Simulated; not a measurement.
# S8Tl4Au2P2, BLYP: a self-consistent calculation at fixed positions

Program: an electronic-structure code (development build), plane waves with its own PAW datasets. The cell is a known structure type with other elements put in, at an estimated volume, with no exact symmetry. It was generated, and needn't be a real material.

## Input

Lengths are in Å, energies in eV and positions fractional. Keys for the starting density, mixing and convergence are left out.

```yaml
crystal:
  lattice:
    - [6.34662791, 0.0881755, 0.10583373]
    - [0.09104297, 6.44076657, -0.10016168]
    - [-0.45465497, -0.14616496, 9.09757764]
  atoms:
    - { symbol: S, position: [0.878984, 0.502712, 0.258667] }
    - { symbol: S, position: [0.118004, 0.972656, 0.768793] }
    - { symbol: S, position: [0.108663, 0.504422, 0.753885] }
    - { symbol: S, position: [0.87984, 0.013262, 0.209389] }
    - { symbol: Tl, position: [0.444243, 0.241601, 0.149972] }
    - { symbol: Tl, position: [0.575378, 0.756125, 0.84817] }
    - { symbol: S, position: [0.299938, 0.249129, 0.509149] }
    - { symbol: S, position: [0.670995, 0.736998, 0.478067] }
    - { symbol: Au, position: [0.019035, 0.502971, 0.003584] }
    - { symbol: Au, position: [0.017956, 0.999705, 0.987532] }
    - { symbol: P, position: [0.296657, 0.213561, 0.708166] }
    - { symbol: P, position: [0.69374, 0.778589, 0.276556] }
    - { symbol: Tl, position: [0.784646, 0.259948, 0.543375] }
    - { symbol: Tl, position: [0.206876, 0.734197, 0.437887] }
    - { symbol: S, position: [0.526705, 0.274451, 0.845578] }
    - { symbol: S, position: [0.457047, 0.750735, 0.155419] }
kpoints:
  mp_grid: { grid: [3, 3, 2], shift: [0.0, 0.0, 0.0] }
magnetization:
  spin_polarized: false
scf:
  occupations: { method: fermi_dirac }
  lower_state_search: "off"
hamiltonian:
  pseudopotentials: { kind: paw }
  xc: blyp
basis:
  ecutwfc: 420
```

## Result

- Free energy: -81014.1475 eV per cell, -5063.3842 eV per atom (its zero depends on the PAW datasets)
- Energy extrapolated to zero smearing: -81014.1457 eV per cell
- Valence electrons: 148
- k-points at the start of the run: 10
- Spin: not polarised

Electrons near each atom are the smooth valence density's integral over a sphere (radii in Å: S 1.32, Tl 1.40, Au 1.40, P 1.39). The spheres may overlap, only waves up to 11 Å⁻¹ are summed, and the values aren't ionic charges.

| Atom | Electrons |
|---|---|
| S 1 | 5.46 |
| S 2 | 5.80 |
| S 3 | 5.42 |
| S 4 | 5.65 |
| Tl 5 | 11.19 |
| Tl 6 | 11.17 |
| S 7 | 5.70 |
| S 8 | 5.67 |
| Au 9 | 17.82 |
| Au 10 | 18.17 |
| P 11 | 6.00 |
| P 12 | 6.21 |
| Tl 13 | 11.18 |
| Tl 14 | 11.20 |
| S 15 | 5.59 |
| S 16 | 5.72 |

Long-wave Fourier components of the smooth valence density, as the integral over the cell of the density times exp(-iG·r), in electrons:

| h k l | d, Å | Re | Im |
|---|---|---|---|
| 0 0 1 | 9.101 | 22.4 | -0.63 |
| 0 1 0 | 6.436 | -0.51 | 1.06 |
| 1 0 0 | 6.342 | 17.5 | -3.11 |
| 0 1 -1 | 5.335 | -0.54 | -0.39 |
| 1 0 -1 | 5.285 | 11.5 | -4.51 |
| 0 1 1 | 5.179 | 7.34 | 2.31 |
| 1 0 1 | 5.125 | 20.8 | -1.43 |
| 1 1 0 | 4.579 | -0.97 | 0.52 |
| 0 0 2 | 4.550 | 22.5 | 3.14 |
| 1 -1 0 | 4.458 | -1.29 | -1.14 |
| 1 1 -1 | 4.168 | -17.4 | 1.18 |
| 1 1 1 | 4.017 | -2.97 | 2.08 |
| 1 -1 -1 | 4.006 | 16.8 | -3.50 |
| 1 -1 1 | 4.002 | 7.93 | 3.19 |

This state isn't known to be the ground state.
